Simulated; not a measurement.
# Be2Sm2Sb2, PBE: a self-consistent calculation at fixed positions

Program: an electronic-structure code (development build), plane waves with its own PAW datasets. The cell is a known structure type with other elements put in, then strained and with its atoms displaced. It was generated, and needn't be a real material.

## Input

Lengths are in Å, energies in eV and positions fractional. Keys for the starting density, mixing and convergence are left out.

```yaml
crystal:
  lattice:
    - [4.717462, 0.125319, 0.042755]
    - [-2.250201, 3.985265, -0.211607]
    - [0.069361, -0.356349, 7.254342]
  atoms:
    - { symbol: Be, position: [0.323039, 0.701785, 0.049347] }
    - { symbol: Be, position: [0.627917, 0.319863, 0.480107] }
    - { symbol: Sm, position: [0.009422, 0.057252, 0.138339] }
    - { symbol: Sm, position: [0.021704, 0.959556, 0.623438] }
    - { symbol: Sb, position: [0.357511, 0.671969, 0.386616] }
    - { symbol: Sb, position: [0.696756, 0.247322, 0.891656] }
kpoints:
  mp_grid: { grid: [4, 5, 3], shift: [0.0, 0.0, 0.5] }
magnetization:
  spin_polarized: false
scf:
  occupations: { method: fermi_dirac, width: 0.0357 }
  lower_state_search: "off"
hamiltonian:
  pseudopotentials: { kind: paw }
  xc: pbe
basis:
  ecutwfc: 420
```

## Result

- Free energy: -29634.3286 eV per cell, -4939.0548 eV per atom (its zero depends on the PAW datasets)
- Energy extrapolated to zero smearing: -29634.2304 eV per cell
- Valence electrons: 66
- k-points at the start of the run: 31
- Spin: not polarised

Electrons near each atom are the smooth valence density's integral over a sphere (radii in Å: Be 1.31, Sm 1.40, Sb 1.40). The spheres may overlap, only waves up to 11 Å⁻¹ are summed, and the values aren't ionic charges.

| Atom | Electrons |
|---|---|
| Be 1 | 1.74 |
| Be 2 | 1.63 |
| Sm 3 | 13.88 |
| Sm 4 | 13.80 |
| Sb 5 | 13.28 |
| Sb 6 | 13.20 |

Long-wave Fourier components of the smooth valence density, as its integral over the cell times exp(-iG·r), in electrons:

| h k l | d, Å | Re | Im |
|---|---|---|---|
| 0 0 1 | 7.228 | -0.73 | -1.94 |
| 1 0 0 | 4.168 | 10.5 | -0.54 |
| 0 1 0 | 4.029 | 15.2 | -2.39 |
| 1 -1 0 | 3.974 | 4.88 | 5.44 |
| 0 1 -1 | 3.674 | -5.01 | -20.7 |
| 1 0 -1 | 3.659 | 12.9 | 11.4 |
| 0 0 2 | 3.614 | 3.73 | -0.41 |
| 1 -1 1 | 3.584 | 7.97 | -7.53 |
| 1 0 1 | 3.565 | -9.09 | 14.2 |
| 1 -1 -1 | 3.388 | -17.6 | 0.49 |
| 0 1 1 | 3.383 | 10.5 | -13.9 |
| 0 1 -2 | 2.830 | -2.34 | 19.0 |
| 1 0 -2 | 2.772 | 0.24 | 24.2 |
| 1 -1 2 | 2.767 | -9.12 | -25.6 |

This state isn't known to be the ground state.
